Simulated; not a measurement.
# Si4Zr2, a composed functional: a self-consistent calculation at fixed positions

Program: an electronic-structure code (development build), plane waves with its own PAW datasets. The cell is disordered. It was generated, and needn't be a real material.

## Input

Lengths are in Å, energies in eV and positions fractional. Keys for the starting density, mixing and convergence are left out.

```yaml
crystal:
  lattice:
    - [4.001219, 0.169715, 0.013269]
    - [-0.645303, 5.301202, -0.056128]
    - [-1.401813, 0.386867, 4.713722]
  atoms:
    - { symbol: Si, position: [0.443245, 0.616828, 0.131719] }
    - { symbol: Si, position: [0.19804, 0.844057, 0.707771] }
    - { symbol: Zr, position: [0.029088, 0.418998, 0.451873] }
    - { symbol: Zr, position: [0.986128, 0.945922, 0.146003] }
    - { symbol: Si, position: [0.568436, 0.311266, 0.892083] }
    - { symbol: Si, position: [0.618743, 0.010449, 0.506206] }
kpoints:
  mp_grid: { grid: [5, 4, 4], shift: [0.5, 0.0, 0.0] }
magnetization:
  spin_polarized: false
scf:
  occupations: { method: gaussian, width: 0.2253 }
  lower_state_search: "off"
hamiltonian:
  pseudopotentials: { kind: paw }
  xc: { exchange: r2scan, correlation: pbesol }
basis:
  ecutwfc: 500
```

## Result

- Free energy: -10969.0792 eV per cell, -1828.1799 eV per atom (its zero depends on the PAW datasets)
- Energy extrapolated to zero smearing: -10969.0436 eV per cell
- Valence electrons: 40
- k-points at the start of the run: 42
- Spin: not polarised

Electrons near each atom are the smooth valence density's integral over a sphere (radii in Å: Si 1.40, Zr 1.40). The spheres may overlap, only waves up to 11 Å⁻¹ are summed, and the values aren't ionic charges.

| Atom | Electrons |
|---|---|
| Si 1 | 3.86 |
| Si 2 | 3.85 |
| Zr 3 | 10.22 |
| Zr 4 | 10.36 |
| Si 5 | 3.54 |
| Si 6 | 3.72 |

Long-wave Fourier components of the smooth valence density, as its integral over the cell times exp(-iG·r), in electrons:

| h k l | d, Å | Re | Im |
|---|---|---|---|
| 0 1 0 | 5.305 | 1.79 | -0.05 |
| 0 0 1 | 4.723 | -2.55 | -7.50 |
| 1 0 0 | 3.842 | 10.8 | -1.11 |
| 0 1 1 | 3.684 | 8.29 | 2.12 |
| 1 0 -1 | 3.479 | -4.13 | 8.06 |
| 0 1 -1 | 3.389 | 5.34 | 5.87 |
| 1 -1 0 | 3.193 | 0.00 | 2.12 |
| 1 -1 -1 | 3.067 | 7.17 | -0.86 |
| 1 1 0 | 3.037 | 2.10 | 1.57 |
| 1 1 -1 | 2.773 | 8.39 | 4.48 |
| 0 2 0 | 2.653 | 6.47 | 7.74 |
| 1 0 1 | 2.649 | -1.76 | -4.30 |
| 0 2 1 | 2.400 | 1.58 | -5.68 |
| 1 1 1 | 2.380 | 7.73 | 0.55 |

This state isn't known to be the ground state.
